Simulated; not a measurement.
# P, r2SCAN: a self-consistent calculation at fixed positions

Program: an electronic-structure code (development build), plane waves with its own PAW datasets. The system is an isolated atom, molecule or cluster in a periodic box.

## Input

Lengths are in Å, energies in eV and positions fractional. Keys for the starting density, mixing and convergence are left out.

```yaml
crystal:
  lattice:
    - [10.395375, 0.0, 0.0]
    - [0.0, 9.521883, 0.0]
    - [0.0, 0.0, 8.34563]
  atoms:
    - { symbol: P, position: [0.987451, 0.851197, 0.116401] }
kpoints:
  mp_grid: { grid: [1, 1, 1], shift: [0.0, 0.0, 0.0] }
magnetization:
  spin_polarized: false
scf:
  occupations: { method: gaussian, width: 0.0144 }
  lower_state_search: "off"
hamiltonian:
  pseudopotentials: { kind: paw }
  xc: r2scan
basis:
  ecutwfc: 500
```

## Result

- Free energy: -753.3270 eV per cell, -753.3270 eV per atom (its zero depends on the PAW datasets)
- Energy extrapolated to zero smearing: -753.3148 eV per cell
- Valence electrons: 5
- k-points at the start of the run: 1
- Spin: not polarised

Electrons near each atom are the smooth valence density's integral over a sphere (radii in Å: P 1.39). The spheres may overlap, only waves up to 11 Å⁻¹ are summed, and the values aren't ionic charges.

| Atom | Electrons |
|---|---|
| P 1 | 3.68 |

Long-wave Fourier components of the smooth valence density, as its integral over the cell times exp(-iG·r), in electrons:

| h k l | d, Å | Re | Im |
|---|---|---|---|
| 1 0 0 | 10.395 | 4.52 | 0.36 |
| 0 1 0 | 9.522 | 2.65 | 3.58 |
| 0 0 1 | 8.346 | 3.20 | -2.88 |
| 1 1 0 | 7.021 | 2.14 | 3.44 |
| 1 -1 0 | 7.021 | 2.65 | -3.06 |
| 1 0 1 | 6.508 | 3.11 | -2.38 |
| 1 0 -1 | 6.508 | 2.70 | 2.84 |
| 0 1 1 | 6.276 | 3.77 | 0.78 |
| 0 1 -1 | 6.276 | -0.37 | 3.83 |
| 1 1 1 | 5.373 | 3.36 | 0.97 |
| 1 1 -1 | 5.373 | -0.61 | 3.45 |
| 1 -1 1 | 5.373 | -0.06 | -3.50 |
| 1 -1 -1 | 5.373 | 3.47 | -0.43 |
| 2 0 0 | 5.198 | 3.37 | 0.54 |

This state isn't known to be the ground state.
